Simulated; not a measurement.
# Li6As2, PBE: a self-consistent calculation at fixed positions

Program: an electronic-structure code (development build), plane waves with its own PAW datasets. The cell is a known structure type with other elements put in, then strained and with its atoms displaced. It was generated, and needn't be a real material.

## Input

Lengths are in Å, energies in eV and positions fractional. Keys for the starting density, mixing and convergence are left out.

```yaml
crystal:
  lattice:
    - [4.323919, -0.103685, -0.093468]
    - [-2.251753, 3.650715, -0.056268]
    - [-0.167029, -0.212541, 7.704177]
  atoms:
    - { symbol: Li, position: [0.021309, 0.021483, 0.255357] }
    - { symbol: Li, position: [0.022648, 0.047238, 0.779648] }
    - { symbol: Li, position: [0.316075, 0.686538, 0.57284] }
    - { symbol: Li, position: [0.672674, 0.311639, 0.098041] }
    - { symbol: Li, position: [0.349894, 0.66207, 0.893029] }
    - { symbol: Li, position: [0.65771, 0.361981, 0.428897] }
    - { symbol: As, position: [0.384284, 0.716186, 0.266154] }
    - { symbol: As, position: [0.696527, 0.402252, 0.756977] }
kpoints:
  mp_grid: { grid: [5, 5, 3], shift: [0.5, 0.0, 0.5] }
magnetization:
  spin_polarized: false
scf:
  occupations: { method: fermi_dirac }
  lower_state_search: "off"
hamiltonian:
  pseudopotentials: { kind: paw }
  xc: pbe
basis:
  ecutwfc: 420
```

## Result

- Free energy: -10945.5731 eV per cell, -1368.1966 eV per atom (its zero depends on the PAW datasets)
- Energy extrapolated to zero smearing: -10945.5728 eV per cell
- Valence electrons: 48
- k-points at the start of the run: 38
- Spin: not polarised

Electrons near each atom are the smooth valence density's integral over a sphere (radii in Å: Li 1.40, As 1.40). The spheres may overlap, only waves up to 11 Å⁻¹ are summed, and the values aren't ionic charges.

| Atom | Electrons |
|---|---|
| Li 1 | 3.04 |
| Li 2 | 3.05 |
| Li 3 | 2.84 |
| Li 4 | 2.77 |
| Li 5 | 2.85 |
| Li 6 | 2.86 |
| As 7 | 14.23 |
| As 8 | 14.23 |

Long-wave Fourier components of the smooth valence density, as its integral over the cell times exp(-iG·r), in electrons:

| h k l | d, Å | Re | Im |
|---|---|---|---|
| 0 0 1 | 7.689 | -0.95 | 0.15 |
| 0 0 2 | 3.845 | -23.6 | 4.38 |
| 1 -1 0 | 3.786 | -8.97 | -0.90 |
| 1 0 0 | 3.620 | -12.3 | 2.63 |
| 0 1 0 | 3.591 | -11.6 | 3.87 |
| 1 -1 -1 | 3.409 | -15.5 | -3.00 |
| 1 -1 1 | 3.384 | 17.0 | 1.45 |
| 1 0 -1 | 3.363 | 14.9 | -2.96 |
| 0 1 -1 | 3.328 | -13.0 | 4.81 |
| 1 0 1 | 3.193 | -12.5 | 5.67 |
| 0 1 1 | 3.184 | 13.6 | -8.32 |
| 1 0 -2 | 2.728 | 4.00 | -0.74 |
| 1 -1 -2 | 2.710 | 3.58 | -0.23 |
| 0 1 -2 | 2.703 | 6.50 | -1.93 |

This state isn't known to be the ground state.
